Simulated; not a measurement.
# Tl4O6, PBEsol: a self-consistent calculation at fixed positions

Program: an electronic-structure code (development build), plane waves with its own PAW datasets. The cell is a known structure type with other elements put in, at an estimated volume. It was generated, and needn't be a real material.

## Input

Lengths are in Å, energies in eV and positions fractional. Keys for the starting density, mixing and convergence are left out.

```yaml
crystal:
  lattice:
    - [5.309492, 0.0, 0.0]
    - [0.0, 5.309492, 0.0]
    - [0.0, 0.0, 5.309492]
  atoms:
    - { symbol: Tl, position: [0.75, 0.75, 0.75] }
    - { symbol: Tl, position: [0.75, 0.25, 0.25] }
    - { symbol: Tl, position: [0.25, 0.25, 0.75] }
    - { symbol: Tl, position: [0.25, 0.75, 0.25] }
    - { symbol: O, position: [0.0, 0.5, 0.5] }
    - { symbol: O, position: [0.0, 0.5, 0.0] }
    - { symbol: O, position: [0.5, 0.0, 0.5] }
    - { symbol: O, position: [0.0, 0.0, 0.5] }
    - { symbol: O, position: [0.5, 0.0, 0.0] }
    - { symbol: O, position: [0.5, 0.5, 0.0] }
kpoints:
  mp_grid: { grid: [4, 4, 4], shift: [0.5, 0.5, 0.5] }
magnetization:
  spin_polarized: false
scf:
  occupations: { method: fermi_dirac, width: 0.0813 }
  lower_state_search: "off"
hamiltonian:
  pseudopotentials: { kind: paw }
  xc: pbesol
basis:
  ecutwfc: 420
```

## Result

- Free energy: -48536.9933 eV per cell, -4853.6993 eV per atom (its zero depends on the PAW datasets)
- Energy extrapolated to zero smearing: -48536.9630 eV per cell
- Valence electrons: 88
- k-points at the start of the run: 4
- Spin: not polarised

Electrons near each atom are the smooth valence density's integral over a sphere (radii in Å: Tl 1.40, O 0.95). The spheres may overlap, only waves up to 11 Å⁻¹ are summed, and the values aren't ionic charges.

| Atom | Electrons |
|---|---|
| Tl 1 | 11.27 |
| Tl 2 | 11.27 |
| Tl 3 | 11.27 |
| Tl 4 | 11.27 |
| O 5 | 5.53 |
| O 6 | 5.53 |
| O 7 | 5.53 |
| O 8 | 5.53 |
| O 9 | 5.53 |
| O 10 | 5.53 |

Long-wave Fourier components of the smooth valence density, as its integral over the cell times exp(-iG·r), in electrons:

| h k l | d, Å | Re | Im |
|---|---|---|---|
| 0 1 1 | 3.754 | -10.2 | 0.00 |
| 0 1 -1 | 3.754 | -10.2 | 0.00 |
| 1 0 1 | 3.754 | -10.2 | 0.00 |
| 1 0 -1 | 3.754 | -10.2 | 0.00 |
| 1 1 0 | 3.754 | -10.2 | 0.00 |
| 1 -1 0 | 3.754 | -10.2 | 0.00 |
| 1 1 1 | 3.065 | 0.00 | -28.2 |
| 1 1 -1 | 3.065 | 0.00 | 28.2 |
| 1 -1 1 | 3.065 | 0.00 | 28.2 |
| 1 -1 -1 | 3.065 | 0.00 | -28.2 |
| 0 0 2 | 2.655 | 0.33 | 0.00 |
| 0 2 0 | 2.655 | 0.33 | 0.00 |
| 2 0 0 | 2.655 | 0.33 | 0.00 |
| 1 2 1 | 2.168 | -6.61 | 0.00 |

This state isn't known to be the ground state.
